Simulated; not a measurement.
# Fe4C4O12, PBE +U: a self-consistent calculation at fixed positions

Program: an electronic-structure code (development build), plane waves with its own PAW datasets. The cell matches entry 2104757 of the Crystallography Open Database, at 1.034 times its volume per atom.

## Input

Lengths are in Å, energies in eV and positions fractional. Keys for the starting density, mixing and convergence are left out.

```yaml
crystal:
  lattice:
    - [2.36960318, 1.36808338, 5.18535436]
    - [-4.73920636, 2.73616677, 10.37070873]
    - [0.0, -2.73617688, 5.18535436]
  atoms:
    - { symbol: Fe, position: [0.0, 0.0, 0.0], spin: 4.0 }
    - { symbol: Fe, position: [0.0, 0.5, 0.0], spin: 4.0 }
    - { symbol: Fe, position: [0.5, 0.25, 0.5], spin: -4.0 }
    - { symbol: Fe, position: [0.5, 0.75, 0.5], spin: -4.0 }
    - { symbol: C, position: [0.25, 0.125, 0.25] }
    - { symbol: C, position: [0.25, 0.625, 0.25] }
    - { symbol: C, position: [0.75, 0.375, 0.75] }
    - { symbol: C, position: [0.75, 0.875, 0.75] }
    - { symbol: O, position: [0.52427, 0.487865, 0.25] }
    - { symbol: O, position: [0.52427, 0.987865, 0.25] }
    - { symbol: O, position: [0.25, 0.262135, 0.97573] }
    - { symbol: O, position: [0.25, 0.762135, 0.97573] }
    - { symbol: O, position: [0.97573, 0.125, 0.52427] }
    - { symbol: O, position: [0.97573, 0.625, 0.52427] }
    - { symbol: O, position: [0.47573, 0.012135, 0.75] }
    - { symbol: O, position: [0.47573, 0.512135, 0.75] }
    - { symbol: O, position: [0.75, 0.237865, 0.02427] }
    - { symbol: O, position: [0.75, 0.737865, 0.02427] }
    - { symbol: O, position: [0.02427, 0.375, 0.47573] }
    - { symbol: O, position: [0.02427, 0.875, 0.47573] }
kpoints:
  mp_grid: { grid: [5, 3, 5], shift: [0.0, 0.5, 0.0] }
magnetization:
  spin_polarized: true
scf:
  occupations: { method: cold, width: 0.0112 }
hamiltonian:
  pseudopotentials: { kind: paw }
  xc: pbe
  hubbard:
    projectors: all-electron-ortho-atomic
    sites: [{ species: Fe, l: d, u_eff: 5.72 }]
basis:
  ecutwfc: 420
```

## Result

- Free energy: -25725.5221 eV per cell, -1286.2761 eV per atom (its zero depends on the PAW datasets)
- Energy extrapolated to zero smearing: -25725.5221 eV per cell
- Valence electrons: 152
- k-points at the start of the run: 38
- Spin: collinear
- Total spin moment of the cell: about 0.0 μB

Electrons near each atom are the smooth valence density's integral over a sphere (radii in Å: Fe 1.40, C 1.06, O 0.95). The spheres may overlap, only waves up to 11 Å⁻¹ are summed, and the values aren't ionic charges. The spin moments are the program's own, from other spheres that don't overlap.

| Atom | Electrons | Spin moment, μB |
|---|---|---|
| Fe 1 | 15.15 | 3.52 |
| Fe 2 | 15.15 | 3.52 |
| Fe 3 | 15.15 | -3.52 |
| Fe 4 | 15.15 | -3.52 |
| C 5 | 5.80 | 0.00 |
| C 6 | 5.80 | 0.00 |
| C 7 | 5.80 | 0.00 |
| C 8 | 5.80 | 0.00 |
| O 9 | 5.96 | 0.00 |
| O 10 | 5.96 | 0.00 |
| O 11 | 5.96 | 0.00 |
| O 12 | 5.96 | 0.00 |
| O 13 | 5.96 | 0.00 |
| O 14 | 5.96 | 0.00 |
| O 15 | 5.96 | 0.00 |
| O 16 | 5.96 | 0.00 |
| O 17 | 5.96 | 0.00 |
| O 18 | 5.96 | 0.00 |
| O 19 | 5.96 | 0.00 |
| O 20 | 5.96 | 0.00 |

Long-wave Fourier components of the smooth valence density, as its integral over the cell times exp(-iG·r), in electrons:

| h k l | d, Å | Re | Im |
|---|---|---|---|
| 0 2 1 | 3.630 | 26.1 | 0.00 |
| 1 0 1 | 3.630 | 25.9 | 0.00 |
| 1 2 0 | 3.630 | 26.1 | 0.00 |
| 1 4 1 | 2.823 | 63.2 | 0.00 |
| 2 2 1 | 2.823 | 62.8 | 0.00 |
| 1 2 2 | 2.823 | 62.8 | 0.00 |
| 2 4 2 | 2.593 | -13.4 | 0.00 |
| 1 4 2 | 2.479 | -0.28 | 0.00 |
| 2 4 1 | 2.479 | 0.28 | 0.00 |
| 1 -2 0 | 2.370 | 25.8 | 0.00 |
| 0 2 -1 | 2.370 | 25.8 | 0.00 |
| 1 0 -1 | 2.370 | 25.9 | 0.00 |
| 0 4 1 | 2.155 | 30.2 | 0.00 |
| 2 0 1 | 2.155 | -30.4 | 0.00 |

This state isn't known to be the ground state.
